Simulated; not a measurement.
# Zr8S8Ge7Sn, r2SCAN: a self-consistent calculation at fixed positions

Program: an electronic-structure code (development build), plane waves with its own PAW datasets. The cell is a crystal's, with a point defect. It was generated, and needn't be a real material. It carries a charge of -2 e.

## Input

Lengths are in Å, energies in eV and positions fractional. Keys for the starting density, mixing and convergence are left out.

```yaml
crystal:
  lattice:
    - [7.660589, 3.61652, 0.163049]
    - [0.042365, 7.148309, 0.256598]
    - [0.038426, 0.283736, 8.291533]
  atoms:
    - { symbol: Zr, position: [0.039086, 0.210611, 0.254523] }
    - { symbol: Zr, position: [0.988914, 0.770552, 0.283343] }
    - { symbol: Zr, position: [0.501079, 0.012569, 0.2943] }
    - { symbol: Zr, position: [0.528421, 0.512479, 0.268242] }
    - { symbol: Zr, position: [0.241148, 0.382111, 0.727982] }
    - { symbol: Zr, position: [0.247897, 0.892729, 0.728956] }
    - { symbol: Zr, position: [0.755222, 0.127207, 0.733897] }
    - { symbol: Zr, position: [0.739837, 0.637827, 0.700571] }
    - { symbol: S, position: [0.982313, 0.265496, 0.605618] }
    - { symbol: S, position: [0.984137, 0.769015, 0.622698] }
    - { symbol: S, position: [0.474704, 0.988381, 0.621349] }
    - { symbol: S, position: [0.495294, 0.519563, 0.619608] }
    - { symbol: S, position: [0.228418, 0.383639, 0.33497] }
    - { symbol: S, position: [0.240129, 0.865125, 0.388218] }
    - { symbol: S, position: [0.772295, 0.117508, 0.368753] }
    - { symbol: S, position: [0.72857, 0.624148, 0.378372] }
    - { symbol: Ge, position: [0.998316, 0.020483, 0.984137] }
    - { symbol: Ge, position: [0.024507, 0.527983, 0.971167] }
    - { symbol: Ge, position: [0.531057, 0.208196, 0.040785] }
    - { symbol: Ge, position: [0.515405, 0.716905, 0.024537] }
    - { symbol: Ge, position: [0.288486, 0.13745, 0.985755] }
    - { symbol: Ge, position: [0.252759, 0.63069, 0.999336] }
    - { symbol: Ge, position: [0.750385, 0.427165, 0.004645] }
    - { symbol: Sn, position: [0.697016, 0.90657, 0.98824] }
kpoints:
  mp_grid: { grid: [3, 3, 2], shift: [0.0, 0.0, 0.5] }
magnetization:
  spin_polarized: false
scf:
  occupations: { method: fermi_dirac }
  lower_state_search: "off"
hamiltonian:
  pseudopotentials: { kind: paw }
  xc: r2scan
total_charge: -2
basis:
  ecutwfc: 500
```

## Result

- Free energy: -76960.4458 eV per cell, -3206.6852 eV per atom (its zero depends on the PAW datasets)
- Energy extrapolated to zero smearing: -76960.2924 eV per cell
- Valence electrons: 258
- k-points at the start of the run: 9
- Spin: not polarised

Electrons near each atom are the smooth valence density's integral over a sphere (radii in Å: Zr 1.40, S 1.32, Ge 1.40, Sn 1.40). The spheres may overlap, only waves up to 11 Å⁻¹ are summed, and the values aren't ionic charges.

| Atom | Electrons |
|---|---|
| Zr 1 | 10.03 |
| Zr 2 | 10.00 |
| Zr 3 | 10.12 |
| Zr 4 | 10.22 |
| Zr 5 | 10.03 |
| Zr 6 | 10.04 |
| Zr 7 | 10.02 |
| Zr 8 | 10.04 |
| S 9 | 5.44 |
| S 10 | 5.50 |
| S 11 | 5.59 |
| S 12 | 5.45 |
| S 13 | 5.49 |
| S 14 | 5.51 |
| S 15 | 5.51 |
| S 16 | 5.57 |
| Ge 17 | 13.13 |
| Ge 18 | 13.21 |
| Ge 19 | 13.81 |
| Ge 20 | 13.70 |
| Ge 21 | 13.26 |
| Ge 22 | 13.21 |
| Ge 23 | 13.35 |
| Sn 24 | 13.06 |

Long-wave Fourier components of the smooth valence density, as the integral over the cell of the density times exp(-iG·r), in electrons:

| h k l | d, Å | Re | Im |
|---|---|---|---|
| 0 0 1 | 8.276 | 60.1 | -1.28 |
| 1 0 0 | 7.639 | -5.96 | 1.37 |
| 1 1 0 | 6.492 | -3.82 | -3.57 |
| 0 1 0 | 6.438 | 3.63 | 3.19 |
| 1 0 1 | 5.637 | -4.03 | 5.71 |
| 1 0 -1 | 5.589 | -7.53 | -8.61 |
| 1 1 1 | 5.284 | -2.89 | 0.10 |
| 0 1 1 | 5.234 | -4.47 | -3.79 |
| 1 1 -1 | 4.949 | -3.03 | 6.57 |
| 0 1 -1 | 4.941 | 0.02 | -2.13 |
| 2 1 0 | 4.167 | 11.2 | 9.66 |
| 0 0 2 | 4.138 | 26.9 | -0.94 |
| 1 -1 0 | 4.124 | 1.11 | 0.76 |
| 2 0 0 | 3.819 | 1.75 | -15.2 |

This state isn't known to be the ground state.
